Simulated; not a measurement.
# Ni2F2, PBE: a self-consistent calculation at fixed positions

Program: an electronic-structure code (development build), plane waves with its own PAW datasets. The cell is a known structure type with other elements put in, at an estimated volume. It was generated, and needn't be a real material.

## Input

Lengths are in Å, energies in eV and positions fractional. Keys for the starting density, mixing and convergence are left out.

```yaml
crystal:
  lattice:
    - [2.3715255, 1.76403505, 0.0]
    - [2.3715255, -1.76403505, 0.0]
    - [0.77565819, 0.0, -5.12994814]
  atoms:
    - { symbol: Ni, position: [0.5, 0.0, 0.0], spin: 2, spin_axis: [1.0, 0.0, 0.0] }
    - { symbol: Ni, position: [0.0, 0.5, 0.5], spin: 2, spin_axis: [1.0, 0.0, 0.0] }
    - { symbol: F, position: [0.4523, 0.5477, 0.75] }
    - { symbol: F, position: [0.5477, 0.4523, 0.25] }
kpoints:
  mp_grid: { grid: [6, 6, 4], shift: [0.0, 0.0, 0.0] }
magnetization:
  noncollinear: true
  spin_orbit: false
  spin_spiral: { q: [0.0, 0.0, 0.0] }
scf:
  occupations: { method: gaussian, width: 0.0149 }
hamiltonian:
  pseudopotentials: { kind: paw }
  xc: pbe
basis:
  ecutwfc: 420
```

## Result

- Free energy: -13292.8769 eV per cell, -3323.2192 eV per atom (its zero depends on the PAW datasets)
- Energy extrapolated to zero smearing: -13292.8768 eV per cell
- Valence electrons: 50
- k-points at the start of the run: 47
- Spin: spinor wavefunctions

Electrons near each atom are the smooth valence density's integral over a sphere (radii in Å: Ni 1.38, F 0.96). The spheres may overlap, only waves up to 11 Å⁻¹ are summed, and the values aren't ionic charges. The spin moments are the program's own, under a smooth weight round each atom that overlaps its neighbours', so an atom can show some of a neighbour's spin and they needn't add up to the total. Each is in the spiral's frame at its atom.

| Atom | Electrons | Spin moment (x, y, z), μB |
|---|---|---|
| Ni 1 | 17.76 | 0.97, 0.00, 0.00 |
| Ni 2 | 17.76 | 0.97, 0.00, 0.00 |
| F 3 | 6.77 | 0.25, 0.00, 0.00 |
| F 4 | 6.77 | 0.25, 0.00, 0.00 |

Long-wave Fourier components of the smooth valence density, as its integral over the cell times exp(-iG·r), in electrons:

| h k l | d, Å | Re | Im |
|---|---|---|---|
| 0 1 0 | 2.819 | -9.76 | 0.00 |
| 1 0 0 | 2.819 | -9.76 | 0.00 |
| 0 1 1 | 2.570 | 22.2 | 0.00 |
| 1 0 1 | 2.570 | -22.2 | 0.00 |
| 0 0 2 | 2.565 | 15.4 | 0.00 |
| 0 1 -1 | 2.382 | 26.7 | 0.00 |
| 1 0 -1 | 2.382 | -26.7 | 0.00 |
| 1 1 0 | 2.345 | -14.5 | 0.00 |
| 0 1 2 | 1.988 | 7.58 | 0.00 |
| 1 0 2 | 1.988 | 7.58 | 0.00 |
| 1 1 2 | 1.876 | -27.6 | 0.00 |
| 1 0 -2 | 1.818 | 6.93 | 0.00 |
| 0 1 -2 | 1.818 | 6.93 | 0.00 |
| 1 -1 0 | 1.764 | -13.2 | 0.00 |

This state isn't known to be the ground state.
